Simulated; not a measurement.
# BiBa2Sb2, a composed functional: a self-consistent calculation at fixed positions

Program: an electronic-structure code (development build), plane waves with its own PAW datasets. The cell is a known structure type with other elements put in, at an estimated volume, with no exact symmetry. It was generated, and needn't be a real material.

## Input

Lengths are in Å, energies in eV and positions fractional. Keys for the starting density, mixing and convergence are left out.

```yaml
crystal:
  lattice:
    - [-2.54361556, 3.99268385, 4.79273247]
    - [4.95882725, -0.05372065, -0.02057479]
    - [2.45762284, 4.06424658, -4.89002153]
  atoms:
    - { symbol: Bi, position: [0.014602, 0.033655, 0.972389] }
    - { symbol: Ba, position: [0.717274, 0.167574, 0.300126] }
    - { symbol: Ba, position: [0.232776, 0.785888, 0.723152] }
    - { symbol: Sb, position: [0.683799, 0.470696, 0.658732] }
    - { symbol: Sb, position: [0.269467, 0.486261, 0.314091] }
kpoints:
  mp_grid: { grid: [3, 4, 3], shift: [0.0, 0.0, 0.5] }
magnetization:
  spin_polarized: false
scf:
  occupations: { method: gaussian, width: 0.0268 }
  lower_state_search: "off"
hamiltonian:
  pseudopotentials: { kind: paw }
  xc: { exchange: { pbe: 0.11, slater: 0.89 }, correlation: pbe }
basis:
  ecutwfc: 420
```

## Result

- Free energy: -36119.5520 eV per cell, -7223.9104 eV per atom (its zero depends on the PAW datasets)
- Energy extrapolated to zero smearing: -36119.5514 eV per cell
- Valence electrons: 65
- k-points at the start of the run: 19
- Spin: not polarised

Electrons near each atom are the smooth valence density's integral over a sphere (radii in Å: Bi 1.40, Ba 1.40, Sb 1.40). The spheres may overlap, only waves up to 11 Å⁻¹ are summed, and the values aren't ionic charges.

| Atom | Electrons |
|---|---|
| Bi 1 | 12.76 |
| Ba 2 | 7.34 |
| Ba 3 | 7.37 |
| Sb 4 | 13.05 |
| Sb 5 | 13.02 |

Long-wave Fourier components of the smooth valence density, as its integral over the cell times exp(-iG·r), in electrons:

| h k l | d, Å | Re | Im |
|---|---|---|---|
| 0 0 1 | 6.264 | -3.27 | 1.44 |
| 1 0 0 | 6.111 | 5.05 | -2.26 |
| 1 0 -1 | 4.830 | 22.5 | -4.28 |
| 1 -1 -1 | 4.427 | -12.2 | 0.98 |
| 0 1 0 | 4.395 | -7.92 | -4.73 |
| 1 -1 0 | 4.263 | 5.00 | 1.20 |
| 0 1 1 | 4.182 | 11.0 | 1.32 |
| 1 0 1 | 4.027 | 4.92 | -2.01 |
| 0 1 -1 | 3.205 | 21.7 | -1.37 |
| 1 -1 -2 | 3.194 | 28.1 | -2.76 |
| 2 -1 -1 | 3.187 | 15.5 | 0.60 |
| 0 0 2 | 3.132 | -8.83 | 1.98 |
| 1 1 0 | 3.130 | 19.6 | 1.12 |
| 2 0 0 | 3.055 | -13.6 | -8.08 |

This state isn't known to be the ground state.
